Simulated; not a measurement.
# CN2AsH7, PBEsol: a self-consistent calculation at fixed positions

Program: an electronic-structure code (development build), plane waves with its own PAW datasets. The system is an isolated atom, molecule or cluster in a periodic box.

## Input

Lengths are in Å, energies in eV and positions fractional. Keys for the starting density, mixing and convergence are left out.

```yaml
crystal:
  lattice:
    - [13.208112, 0.0, 0.0]
    - [0.0, 13.1327, 0.0]
    - [0.0, 0.0, 14.985866]
  atoms:
    - { symbol: C, position: [0.545765331, 0.532617648, 0.605445423] }
    - { symbol: "N", position: [0.583443939, 0.45277751, 0.545147668] }
    - { symbol: As, position: [0.472972611, 0.433007831, 0.460208099] }
    - { symbol: "N", position: [0.469994568, 0.566957774, 0.413031449] }
    - { symbol: H, position: [0.480801142, 0.502120442, 0.645081972] }
    - { symbol: H, position: [0.525438631, 0.606566147, 0.571286477] }
    - { symbol: H, position: [0.608812468, 0.542718048, 0.655218553] }
    - { symbol: H, position: [0.587767328, 0.393433853, 0.572339334] }
    - { symbol: H, position: [0.391187532, 0.450028574, 0.522689574] }
    - { symbol: H, position: [0.480062525, 0.555269819, 0.344781447] }
    - { symbol: H, position: [0.533211305, 0.593580434, 0.429609335] }
kpoints:
  mp_grid: { grid: [1, 1, 1], shift: [0.0, 0.0, 0.0] }
magnetization:
  spin_polarized: false
scf:
  occupations: { method: fermi_dirac }
  lower_state_search: "off"
hamiltonian:
  pseudopotentials: { kind: paw }
  xc: pbesol
total_charge: 1
basis:
  ecutwfc: 420
```

## Result

- Free energy: -5918.7475 eV per cell, -538.0680 eV per atom (its zero depends on the PAW datasets)
- Energy extrapolated to zero smearing: -5918.6545 eV per cell
- Valence electrons: 35
- k-points at the start of the run: 1
- Spin: not polarised

Electrons near each atom are the smooth valence density's integral over a sphere (radii in Å: C 1.06, N 1.02, As 1.40, H 0.66). The spheres may overlap, only waves up to 11 Å⁻¹ are summed, and the values aren't ionic charges.

| Atom | Electrons |
|---|---|
| C 1 | 4.58 |
| N 2 | 5.33 |
| As 3 | 14.49 |
| N 4 | 5.28 |
| H 5 | 0.82 |
| H 6 | 0.82 |
| H 7 | 0.80 |
| H 8 | 1.25 |
| H 9 | 0.73 |
| H 10 | 0.90 |
| H 11 | 1.12 |

Long-wave Fourier components of the smooth valence density, as its integral over the cell times exp(-iG·r), in electrons:

| h k l | d, Å | Re | Im |
|---|---|---|---|
| 0 0 1 | 14.986 | -30.9 | -1.08 |
| 1 0 0 | 13.208 | -32.5 | 0.74 |
| 0 1 0 | 13.133 | -31.6 | -3.65 |
| 1 0 1 | 9.909 | 25.7 | 1.08 |
| 1 0 -1 | 9.909 | 31.6 | -1.87 |
| 0 1 1 | 9.877 | 27.6 | 4.80 |
| 0 1 -1 | 9.877 | 28.1 | 3.35 |
| 1 1 0 | 9.313 | 29.1 | 2.54 |
| 1 -1 0 | 9.313 | 29.6 | -4.07 |
| 1 1 1 | 7.910 | -22.7 | -4.35 |
| 1 1 -1 | 7.910 | -28.6 | -2.20 |
| 1 -1 1 | 7.910 | -23.6 | 3.02 |
| 1 -1 -1 | 7.910 | -28.5 | 5.27 |
| 0 0 2 | 7.493 | 20.7 | 2.89 |

This state isn't known to be the ground state.
